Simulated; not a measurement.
# Pb2Ti2O6, r2SCAN: a self-consistent calculation at fixed positions

Program: an electronic-structure code (development build), plane waves with its own PAW datasets. The cell matches entry 1011028 of the Crystallography Open Database, at 1.022 times its volume per atom.

## Input

Lengths are in Å, energies in eV and positions fractional. Keys for the starting density, mixing and convergence are left out.

```yaml
crystal:
  lattice:
    - [4.02888419, 0.0, 3.90298156]
    - [0.0, 4.24140784, 0.0]
    - [4.02888419, 0.0, -3.90298156]
  atoms:
    - { symbol: Pb, position: [0.0, 0.0, 0.0] }
    - { symbol: Pb, position: [0.5, 0.0, 0.5] }
    - { symbol: Ti, position: [0.0, 0.5, 0.5] }
    - { symbol: Ti, position: [0.5, 0.5, 0.0] }
    - { symbol: O, position: [0.25, 0.5, 0.25] }
    - { symbol: O, position: [0.75, 0.5, 0.75] }
    - { symbol: O, position: [0.0, 0.0, 0.5] }
    - { symbol: O, position: [0.5, 0.0, 0.0] }
    - { symbol: O, position: [0.25, 0.5, 0.75] }
    - { symbol: O, position: [0.75, 0.5, 0.25] }
kpoints:
  mp_grid: { grid: [3, 4, 3], shift: [0.0, 0.5, 0.0] }
magnetization:
  spin_polarized: true
scf:
  occupations: { method: methfessel_paxton, width: 0.0857 }
hamiltonian:
  pseudopotentials: { kind: paw }
  xc: r2scan
basis:
  ecutwfc: 500
```

## Result

- Free energy: -32270.8176 eV per cell, -3227.0818 eV per atom (its zero depends on the PAW datasets)
- Energy extrapolated to zero smearing: -32270.8176 eV per cell
- Valence electrons: 88
- k-points at the start of the run: 8
- Spin: collinear, with every site's spin moment under 0.01 μB

Electrons near each atom are the smooth valence density's integral over a sphere (radii in Å: Pb 1.40, Ti 1.40, O 0.95). The spheres may overlap, only waves up to 11 Å⁻¹ are summed, and the values aren't ionic charges.

| Atom | Electrons |
|---|---|
| Pb 1 | 11.72 |
| Pb 2 | 11.72 |
| Ti 3 | 11.44 |
| Ti 4 | 11.44 |
| O 5 | 5.72 |
| O 6 | 5.72 |
| O 7 | 5.63 |
| O 8 | 5.63 |
| O 9 | 5.68 |
| O 10 | 5.68 |

Long-wave Fourier components of the smooth valence density, as the integral over the cell of the density times exp(-iG·r), in electrons:

| h k l | d, Å | Re | Im |
|---|---|---|---|
| 0 1 0 | 4.241 | -8.71 | 0.00 |
| 1 0 1 | 4.029 | -8.69 | 0.00 |
| 1 0 -1 | 3.903 | -8.67 | 0.00 |
| 1 1 1 | 2.921 | 19.5 | 0.00 |
| 1 -1 1 | 2.921 | 19.5 | 0.00 |
| 1 1 -1 | 2.872 | 19.1 | 0.00 |
| 1 -1 -1 | 2.872 | 19.1 | 0.00 |
| 0 0 2 | 2.803 | 18.6 | 0.00 |
| 2 0 0 | 2.803 | 18.6 | 0.00 |
| 0 1 2 | 2.339 | 21.8 | 0.00 |
| 0 1 -2 | 2.339 | 21.8 | 0.00 |
| 2 1 0 | 2.339 | 21.8 | 0.00 |
| 2 -1 0 | 2.339 | 21.8 | 0.00 |
| 0 2 0 | 2.121 | 39.6 | 0.00 |

This state isn't known to be the ground state.
